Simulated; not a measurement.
# Cl2O2Sm2, PBE: a self-consistent calculation at fixed positions

Program: an electronic-structure code (development build), plane waves with its own PAW datasets. The cell is a known structure type with other elements put in, at an estimated volume. It was generated, and needn't be a real material.

## Input

Lengths are in Å, energies in eV and positions fractional. Keys for the starting density, mixing and convergence are left out.

```yaml
crystal:
  lattice:
    - [3.80867024, 0.0, 0.0]
    - [0.0, 3.80867024, 0.0]
    - [0.0, 0.0, 7.63085653]
  symmetry: { detect: false, time_reversal: true }
  atoms:
    - { symbol: Cl, position: [0.5, 0.0, 0.655] }
    - { symbol: Cl, position: [0.0, 0.5, 0.345] }
    - { symbol: O, position: [0.0, 0.0, 0.0] }
    - { symbol: O, position: [0.5, 0.5, 0.0] }
    - { symbol: Sm, position: [0.5, 0.0, 0.1464], spin: 5.0 }
    - { symbol: Sm, position: [0.0, 0.5, 0.8536], spin: 5.0 }
kpoints:
  mp_grid: { grid: [5, 5, 3], shift: [0.0, 0.0, 0.0] }
magnetization:
  spin_polarized: true
  magnetic_field: 227.62
scf:
  occupations: { method: fermi_dirac }
  lower_state_search: standard
hamiltonian:
  pseudopotentials: { kind: paw }
  xc: pbe
basis:
  ecutwfc: 420
```

## Result

- Free energy: -19794.2456 eV per cell, -3299.0409 eV per atom (its zero depends on the PAW datasets)
- Energy extrapolated to zero smearing: -19794.0676 eV per cell
- Valence electrons: 58
- k-points at the start of the run: 38
- Spin: collinear
- Total spin moment of the cell: about 10.0 μB

Electrons near each atom are the smooth valence density's integral over a sphere (radii in Å: Cl 1.28, O 0.95, Sm 1.40). The spheres may overlap, only waves up to 11 Å⁻¹ are summed, and the values aren't ionic charges. The spin moments are the program's own, from other spheres that don't overlap.

| Atom | Electrons | Spin moment, μB |
|---|---|---|
| Cl 1 | 6.22 | -0.03 |
| Cl 2 | 6.22 | -0.03 |
| O 3 | 5.80 | -0.11 |
| O 4 | 5.80 | -0.11 |
| Sm 5 | 13.90 | 4.89 |
| Sm 6 | 13.90 | 4.89 |

Long-wave Fourier components of the smooth valence density, as its integral over the cell times exp(-iG·r), in electrons:

| h k l | d, Å | Re | Im |
|---|---|---|---|
| 0 0 1 | 7.631 | 21.6 | 0.00 |
| 0 0 2 | 3.815 | 1.30 | 0.00 |
| 0 1 1 | 3.408 | -0.01 | -8.48 |
| 0 1 -1 | 3.408 | 0.01 | 8.48 |
| 1 0 1 | 3.408 | 0.00 | 8.48 |
| 1 0 -1 | 3.408 | 0.00 | -8.48 |
| 0 1 2 | 2.696 | -0.01 | -20.6 |
| 0 1 -2 | 2.696 | 0.01 | 20.6 |
| 1 0 2 | 2.696 | 0.00 | 20.6 |
| 1 0 -2 | 2.696 | 0.00 | -20.6 |
| 1 1 0 | 2.693 | -13.0 | 0.02 |
| 1 -1 0 | 2.693 | -13.0 | -0.02 |
| 0 0 3 | 2.544 | -0.41 | 0.00 |
| 1 1 1 | 2.540 | 2.18 | 0.00 |

This state isn't known to be the ground state. An open f shell has many self-consistent states, and a run often ends in a higher one.
